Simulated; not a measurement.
# Pd4As8, PBE: a self-consistent calculation at fixed positions

Program: an electronic-structure code (development build), plane waves with its own PAW datasets. The cell is strained, with displaced atoms. It was generated, and needn't be a real material.

## Input

Lengths are in Å, energies in eV and positions fractional. Keys for the starting density, mixing and convergence are left out.

```yaml
crystal:
  lattice:
    - [6.040852, 0.022593, -0.01856]
    - [0.022593, 6.081573, 0.001599]
    - [-0.01856, 0.001599, 6.055057]
  atoms:
    - { symbol: Pd, position: [0.015777, 0.005554, 0.993531] }
    - { symbol: Pd, position: [0.537459, 0.025928, 0.504272] }
    - { symbol: Pd, position: [0.464855, 0.517373, 0.037466] }
    - { symbol: Pd, position: [0.019455, 0.51535, 0.452692] }
    - { symbol: As, position: [0.411881, 0.41366, 0.397424] }
    - { symbol: As, position: [0.141391, 0.58284, 0.876268] }
    - { symbol: As, position: [0.88257, 0.125389, 0.637611] }
    - { symbol: As, position: [0.622565, 0.916713, 0.084216] }
    - { symbol: As, position: [0.574924, 0.635905, 0.614539] }
    - { symbol: As, position: [0.901076, 0.355272, 0.123881] }
    - { symbol: As, position: [0.125703, 0.884208, 0.392563] }
    - { symbol: As, position: [0.366412, 0.09729, 0.910557] }
kpoints:
  mp_grid: { grid: [3, 3, 3], shift: [0.0, 0.5, 0.0] }
magnetization:
  spin_polarized: false
scf:
  occupations: { method: fermi_dirac }
  lower_state_search: "off"
hamiltonian:
  pseudopotentials: { kind: paw }
  xc: pbe
basis:
  ecutwfc: 420
```

## Result

- Free energy: -66740.2278 eV per cell, -5561.6856 eV per atom (its zero depends on the PAW datasets)
- Energy extrapolated to zero smearing: -66740.1422 eV per cell
- Valence electrons: 192
- k-points at the start of the run: 14
- Spin: not polarised

Electrons near each atom are the smooth valence density's integral over a sphere (radii in Å: Pd 1.40, As 1.40). The spheres may overlap, only waves up to 11 Å⁻¹ are summed, and the values aren't ionic charges.

| Atom | Electrons |
|---|---|
| Pd 1 | 17.73 |
| Pd 2 | 17.48 |
| Pd 3 | 17.61 |
| Pd 4 | 17.51 |
| As 5 | 14.55 |
| As 6 | 14.20 |
| As 7 | 14.19 |
| As 8 | 14.28 |
| As 9 | 14.26 |
| As 10 | 14.21 |
| As 11 | 14.05 |
| As 12 | 14.42 |

Long-wave Fourier components of the smooth valence density, as the integral over the cell of the density times exp(-iG·r), in electrons:

| h k l | d, Å | Re | Im |
|---|---|---|---|
| 0 1 0 | 6.081 | 1.83 | -2.16 |
| 0 0 1 | 6.055 | 2.25 | -4.41 |
| 1 0 0 | 6.041 | -2.55 | -7.99 |
| 1 1 0 | 4.302 | 7.85 | 6.13 |
| 0 1 1 | 4.292 | 4.73 | 4.48 |
| 0 1 -1 | 4.290 | 7.71 | -11.8 |
| 1 0 -1 | 4.290 | 2.68 | -4.21 |
| 1 -1 0 | 4.270 | -3.88 | 17.1 |
| 1 0 1 | 4.263 | 3.21 | -7.39 |
| 1 1 -1 | 3.514 | 6.48 | -6.72 |
| 1 1 1 | 3.500 | 9.17 | -6.93 |
| 1 -1 -1 | 3.497 | 20.4 | 2.86 |
| 1 -1 1 | 3.482 | 8.14 | 7.41 |
| 0 2 0 | 3.041 | 61.4 | -10.2 |

This state isn't known to be the ground state.
